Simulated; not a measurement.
# Ge12Mn12Sc2, a composed functional +U: a self-consistent calculation at fixed positions

Program: an electronic-structure code (development build), plane waves with its own PAW datasets. The cell is a slab in vacuum. It was generated, and needn't be a real material.

## Input

Lengths are in Å, energies in eV and positions fractional. Keys for the starting density, mixing and convergence are left out.

```yaml
crystal:
  lattice:
    - [5.165637, 0.0, 0.0]
    - [-2.534053, 4.484503, 0.0]
    - [0.0, 0.0, 29.553296]
  atoms:
    - { symbol: Ge, position: [0.912892, 0.012885, 0.222578], spin: 0.0 }
    - { symbol: Ge, position: [0.928722, 0.062877, 0.500477], spin: 0.0 }
    - { symbol: Ge, position: [0.001065, 0.041821, 0.131772], spin: 0.0 }
    - { symbol: Ge, position: [0.946611, 0.021946, 0.416277], spin: 0.0 }
    - { symbol: Mn, position: [0.509031, 0.989201, 0.247628], spin: -4.5 }
    - { symbol: Mn, position: [0.503638, 0.090691, 0.532947], spin: -4.5 }
    - { symbol: Mn, position: [0.487883, 0.540132, 0.252325], spin: 4.5 }
    - { symbol: Mn, position: [0.445621, 0.552702, 0.528904], spin: 4.5 }
    - { symbol: Mn, position: [0.038462, 0.533348, 0.254882], spin: -4.5 }
    - { symbol: Mn, position: [0.013694, 0.564943, 0.52924], spin: 4.5 }
    - { symbol: Mn, position: [0.041845, 0.562234, 0.110821], spin: 4.5 }
    - { symbol: Mn, position: [0.968143, 0.533912, 0.386906], spin: 4.5 }
    - { symbol: Mn, position: [0.50886, 0.462777, 0.120218], spin: -4.5 }
    - { symbol: Mn, position: [0.488993, 0.542176, 0.39146], spin: 4.5 }
    - { symbol: Mn, position: [0.454012, 0.951879, 0.10756], spin: -4.5 }
    - { symbol: Mn, position: [0.496564, 0.060143, 0.380471], spin: -4.5 }
    - { symbol: Sc, position: [0.948192, 0.96652, 0.032738], spin: 0.0 }
    - { symbol: Sc, position: [0.918378, 0.012273, 0.322361], spin: 0.0 }
    - { symbol: Ge, position: [0.300966, 0.684472, 0.170694], spin: 0.0 }
    - { symbol: Ge, position: [0.383408, 0.747558, 0.468364], spin: 0.0 }
    - { symbol: Ge, position: [0.665862, 0.261824, 0.170325], spin: 0.0 }
    - { symbol: Ge, position: [0.668878, 0.352547, 0.460323], spin: 0.0 }
    - { symbol: Ge, position: [0.370268, 0.624573, 0.041341], spin: 0.0 }
    - { symbol: Ge, position: [0.286456, 0.719013, 0.319256], spin: 0.0 }
    - { symbol: Ge, position: [0.659248, 0.357285, 0.035618], spin: 0.0 }
    - { symbol: Ge, position: [0.683156, 0.386999, 0.331788], spin: 0.0 }
kpoints:
  mp_grid: { grid: [4, 4, 1], shift: [0.0, 0.5, 0.0] }
magnetization:
  spin_polarized: true
scf:
  occupations: { method: fermi_dirac }
hamiltonian:
  pseudopotentials: { kind: paw }
  xc: { exchange: { rpw86: 0.32, b88: 0.68 }, correlation: pbe }
  hubbard:
    projectors: all-electron-ortho-atomic
    sites: [{ species: Mn, l: d, u_eff: 4.73 }]
basis:
  ecutwfc: 420
```

## Result

- Free energy: -102924.6332 eV per cell, -3958.6397 eV per atom (its zero depends on the PAW datasets)
- Energy extrapolated to zero smearing: -102924.4338 eV per cell
- Valence electrons: 370
- k-points at the start of the run: 8
- Spin: collinear

Electrons near each atom are the smooth valence density's integral over a sphere (radii in Å: Ge 1.40, Mn 1.40, Sc 1.40). The spheres may overlap, only waves up to 11 Å⁻¹ are summed, and the values aren't ionic charges. The spin moments are the program's own, from other spheres that don't overlap.

| Atom | Electrons | Spin moment, μB |
|---|---|---|
| Ge 1 | 13.31 | 0.03 |
| Ge 2 | 13.17 | -0.04 |
| Ge 3 | 13.15 | 0.04 |
| Ge 4 | 13.16 | -0.04 |
| Mn 5 | 14.99 | -3.06 |
| Mn 6 | 14.43 | -4.09 |
| Mn 7 | 14.48 | 3.88 |
| Mn 8 | 14.76 | 3.23 |
| Mn 9 | 14.66 | -3.64 |
| Mn 10 | 14.51 | 3.77 |
| Mn 11 | 15.22 | 3.00 |
| Mn 12 | 14.99 | 3.34 |
| Mn 13 | 14.85 | -3.37 |
| Mn 14 | 14.62 | 3.80 |
| Mn 15 | 15.12 | -3.31 |
| Mn 16 | 15.04 | -3.10 |
| Sc 17 | 9.48 | 0.03 |
| Sc 18 | 9.66 | 0.03 |
| Ge 19 | 13.64 | 0.02 |
| Ge 20 | 13.41 | -0.05 |
| Ge 21 | 13.47 | 0.03 |
| Ge 22 | 13.19 | -0.03 |
| Ge 23 | 13.12 | 0.01 |
| Ge 24 | 13.57 | 0.03 |
| Ge 25 | 12.95 | 0.04 |
| Ge 26 | 14.00 | -0.01 |

Long-wave Fourier components of the smooth valence density, as its integral over the cell times exp(-iG·r), in electrons:

| h k l | d, Å | Re | Im |
|---|---|---|---|
| 0 0 1 | 29.553 | -52.1 | -200 |
| 0 0 2 | 14.777 | 37.6 | -19.5 |
| 0 0 3 | 9.851 | -47.6 | -48.5 |
| 0 0 4 | 7.388 | 12.0 | -28.5 |
| 0 0 5 | 5.911 | -30.9 | 11.5 |
| 0 0 6 | 4.926 | 7.09 | -34.5 |
| 1 0 0 | 4.497 | -37.3 | 10.6 |
| 0 1 0 | 4.484 | -27.1 | 11.2 |
| 1 -1 0 | 4.455 | -44.8 | 15.5 |
| 1 0 1 | 4.446 | 10.2 | 7.49 |
| 1 0 -1 | 4.446 | -1.39 | -25.6 |
| 0 1 1 | 4.434 | 11.7 | 12.8 |
| 0 1 -1 | 4.434 | -6.71 | -9.47 |
| 1 -1 1 | 4.405 | 22.9 | 25.5 |

This state isn't known to be the ground state.
